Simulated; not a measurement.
# Ni4As4Se4, a composed functional: a self-consistent calculation at fixed positions

Program: an electronic-structure code (development build), plane waves with its own PAW datasets. The cell is a slab in vacuum. It was generated, and needn't be a real material.

## Input

Lengths are in Å, energies in eV and positions fractional. Keys for the starting density, mixing and convergence are left out.

```yaml
crystal:
  lattice:
    - [5.772322, 0.0, 0.0]
    - [0.084254, 5.759326, 0.0]
    - [0.0, 0.0, 21.52518939]
  atoms:
    - { symbol: Ni, position: [0.033215, 0.021859, 0.43595544] }
    - { symbol: Ni, position: [0.463768, 0.964722, 0.55755537] }
    - { symbol: Ni, position: [0.482932, 0.53535, 0.4316724] }
    - { symbol: Ni, position: [0.017274, 0.553354, 0.57119779] }
    - { symbol: As, position: [0.634464, 0.609968, 0.59367119] }
    - { symbol: As, position: [0.905697, 0.380392, 0.47445049] }
    - { symbol: As, position: [0.151254, 0.921306, 0.54077644] }
    - { symbol: As, position: [0.364245, 0.162244, 0.39488619] }
    - { symbol: Se, position: [0.389046, 0.398522, 0.53852578] }
    - { symbol: Se, position: [0.127528, 0.618872, 0.4142591] }
    - { symbol: Se, position: [0.872191, 0.103245, 0.60511381] }
    - { symbol: Se, position: [0.61716, 0.899693, 0.46740181] }
kpoints:
  mp_grid: { grid: [3, 3, 1], shift: [0.5, 0.5, 0.0] }
magnetization:
  spin_polarized: false
scf:
  occupations: { method: fermi_dirac }
  lower_state_search: "off"
hamiltonian:
  pseudopotentials: { kind: paw }
  xc:
    exchange: { pbe: { weight: 1.0, kappa: 1.262, mu: 0.1814 } }
    correlation: lda
efield:
  axis: 3
  dipole_correction: true
basis:
  ecutwfc: 420
```

## Result

- Free energy: -64896.8635 eV per cell, -5408.0720 eV per atom (its zero depends on the PAW datasets)
- Energy extrapolated to zero smearing: -64896.7310 eV per cell
- Valence electrons: 196
- k-points at the start of the run: 5
- Spin: not polarised

Electrons near each atom are the smooth valence density's integral over a sphere (radii in Å: Ni 1.38, As 1.40, Se 1.40). The spheres may overlap, only waves up to 11 Å⁻¹ are summed, and the values aren't ionic charges.

| Atom | Electrons |
|---|---|
| Ni 1 | 17.85 |
| Ni 2 | 18.65 |
| Ni 3 | 17.92 |
| Ni 4 | 17.76 |
| As 5 | 14.24 |
| As 6 | 14.18 |
| As 7 | 14.99 |
| As 8 | 13.98 |
| Se 9 | 15.29 |
| Se 10 | 15.34 |
| Se 11 | 15.00 |
| Se 12 | 15.24 |

Long-wave Fourier components of the smooth valence density, as its integral over the cell times exp(-iG·r), in electrons:

| h k l | d, Å | Re | Im |
|---|---|---|---|
| 0 0 1 | 21.525 | -176 | 2.31 |
| 0 0 2 | 10.763 | 122 | -3.63 |
| 0 0 3 | 7.175 | -53.0 | 3.51 |
| 1 0 0 | 5.772 | -0.37 | -13.7 |
| 0 1 0 | 5.759 | 0.51 | 5.85 |
| 1 0 1 | 5.575 | -14.2 | 15.8 |
| 1 0 -1 | 5.575 | 15.7 | 9.63 |
| 0 1 1 | 5.564 | -3.97 | -5.16 |
| 0 1 -1 | 5.564 | 3.31 | -7.40 |
| 0 0 4 | 5.381 | -10.4 | -2.27 |
| 1 0 2 | 5.087 | 19.4 | -13.4 |
| 1 0 -2 | 5.087 | -23.2 | -6.36 |
| 0 1 2 | 5.078 | 6.11 | 4.99 |
| 0 1 -2 | 5.078 | -5.63 | 8.63 |

This state isn't known to be the ground state.
